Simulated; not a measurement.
# Fe2Br4, PBE: a self-consistent calculation at fixed positions

Program: an electronic-structure code (development build), plane waves with its own PAW datasets. The cell is strained, with displaced atoms. It was generated, and needn't be a real material.

## Input

Lengths are in Å, energies in eV and positions fractional. Keys for the starting density, mixing and convergence are left out.

```yaml
crystal:
  lattice:
    - [5.793259, 3.07814, 0.012486]
    - [-1.991671, 3.183074, 0.05706]
    - [3.855714, 0.034963, 6.272977]
  atoms:
    - { symbol: Fe, position: [0.002091, 0.993957, 0.006992] }
    - { symbol: Fe, position: [0.502825, 0.502976, 0.991123] }
    - { symbol: Br, position: [0.219654, 0.116167, 0.235503] }
    - { symbol: Br, position: [0.71631, 0.610468, 0.229366] }
    - { symbol: Br, position: [0.288125, 0.390858, 0.760431] }
    - { symbol: Br, position: [0.788943, 0.885145, 0.760886] }
kpoints:
  mp_grid: { grid: [3, 5, 3], shift: [0.0, 0.5, 0.5] }
magnetization:
  spin_polarized: false
scf:
  occupations: { method: fermi_dirac, width: 0.1097 }
  lower_state_search: "off"
hamiltonian:
  pseudopotentials: { kind: paw }
  xc: pbe
basis:
  ecutwfc: 420
```

## Result

- Free energy: -20093.7512 eV per cell, -3348.9585 eV per atom (its zero depends on the PAW datasets)
- Energy extrapolated to zero smearing: -20093.6189 eV per cell
- Valence electrons: 60
- k-points at the start of the run: 23
- Spin: not polarised

Electrons near each atom are the smooth valence density's integral over a sphere (radii in Å: Fe 1.40, Br 1.40). The spheres may overlap, only waves up to 11 Å⁻¹ are summed, and the values aren't ionic charges.

| Atom | Electrons |
|---|---|
| Fe 1 | 15.23 |
| Fe 2 | 15.24 |
| Br 3 | 6.03 |
| Br 4 | 6.04 |
| Br 5 | 6.03 |
| Br 6 | 6.03 |

Long-wave Fourier components of the smooth valence density, as the integral over the cell of the density times exp(-iG·r), in electrons:

| h k l | d, Å | Re | Im |
|---|---|---|---|
| 0 0 1 | 6.293 | 31.2 | 0.23 |
| 1 0 1 | 5.819 | -0.10 | -1.02 |
| 1 0 0 | 5.793 | -0.08 | 0.04 |
| 0 1 0 | 3.619 | -0.18 | 0.72 |
| 0 1 -1 | 3.559 | 0.09 | 2.06 |
| 1 0 2 | 3.541 | 0.28 | -2.24 |
| 1 0 -1 | 3.523 | 0.02 | 1.36 |
| 1 -1 1 | 3.354 | 17.0 | -0.50 |
| 2 0 1 | 3.272 | 17.2 | -0.47 |
| 1 1 0 | 3.155 | 17.6 | 0.01 |
| 0 0 2 | 3.147 | 11.3 | -0.25 |
| 1 -1 0 | 2.990 | 31.7 | -0.71 |
| 1 -1 2 | 2.930 | 12.6 | -0.57 |
| 2 0 2 | 2.909 | 30.9 | -0.42 |

This state isn't known to be the ground state. Spin polarisation was switched off, and a magnetic state may lie much lower.
